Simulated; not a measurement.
# O3Pt2K2Na4, r2SCAN: a self-consistent calculation at fixed positions

Program: an electronic-structure code (development build), plane waves with its own PAW datasets. The cell is a crystal's, with a point defect. It was generated, and needn't be a real material.

## Input

Lengths are in Å, energies in eV and positions fractional. Keys for the starting density, mixing and convergence are left out.

```yaml
crystal:
  lattice:
    - [9.250243, 0.05794, 0.049978]
    - [0.032626, 5.418795, 0.003257]
    - [0.020572, 0.002381, 3.990017]
  atoms:
    - { symbol: O, position: [0.652552, 0.26541, 0.487349] }
    - { symbol: O, position: [0.345451, 0.732796, 0.488849] }
    - { symbol: O, position: [0.847442, 0.759531, 0.026641] }
    - { symbol: Pt, position: [0.490892, 0.49975, 0.484254] }
    - { symbol: Pt, position: [0.003287, 0.002751, 0.997153] }
    - { symbol: K, position: [0.492149, 0.013595, 0.972559] }
    - { symbol: K, position: [0.004977, 0.480118, 0.515787] }
    - { symbol: Na, position: [0.71622, 0.404804, 0.006031] }
    - { symbol: Na, position: [0.273963, 0.589107, 0.997744] }
    - { symbol: Na, position: [0.234289, 0.065916, 0.481558] }
    - { symbol: Na, position: [0.782075, 0.906903, 0.497608] }
kpoints:
  mp_grid: { grid: [2, 4, 5], shift: [0.5, 0.0, 0.0] }
magnetization:
  spin_polarized: false
scf:
  occupations: { method: fermi_dirac }
  lower_state_search: "off"
hamiltonian:
  pseudopotentials: { kind: paw }
  xc: r2scan
total_charge: -2
basis:
  ecutwfc: 500
```

## Result

- Free energy: -35804.7539 eV per cell, -3254.9776 eV per atom (its zero depends on the PAW datasets)
- Energy extrapolated to zero smearing: -35804.7525 eV per cell
- Valence electrons: 110
- k-points at the start of the run: 20
- Spin: not polarised

Electrons near each atom are the smooth valence density's integral over a sphere (radii in Å: O 0.95, Pt 1.40, K 1.40, Na 1.40). The spheres may overlap, only waves up to 11 Å⁻¹ are summed, and the values aren't ionic charges.

| Atom | Electrons |
|---|---|
| O 1 | 5.75 |
| O 2 | 5.84 |
| O 3 | 5.71 |
| Pt 4 | 17.67 |
| Pt 5 | 17.19 |
| K 6 | 7.94 |
| K 7 | 7.94 |
| Na 8 | 8.61 |
| Na 9 | 8.54 |
| Na 10 | 8.60 |
| Na 11 | 8.61 |

Long-wave Fourier components of the smooth valence density, as its integral over the cell times exp(-iG·r), in electrons:

| h k l | d, Å | Re | Im |
|---|---|---|---|
| 1 0 0 | 9.249 | -3.75 | 2.51 |
| 0 1 0 | 5.418 | -0.05 | 4.53 |
| 1 1 0 | 4.700 | 26.4 | 3.54 |
| 1 -1 0 | 4.651 | 15.6 | -3.34 |
| 2 0 0 | 4.625 | 7.71 | 6.80 |
| 0 0 1 | 3.990 | -5.07 | -2.21 |
| 1 0 1 | 3.678 | 18.3 | 5.31 |
| 1 0 -1 | 3.650 | 17.4 | 3.36 |
| 2 1 0 | 3.539 | -19.4 | -3.39 |
| 2 -1 0 | 3.497 | 18.4 | 4.79 |
| 0 1 1 | 3.215 | 11.8 | 4.42 |
| 0 1 -1 | 3.211 | 10.9 | 2.20 |
| 3 0 0 | 3.083 | 5.80 | -1.11 |
| 1 1 1 | 3.051 | 1.91 | 0.56 |

This state isn't known to be the ground state.
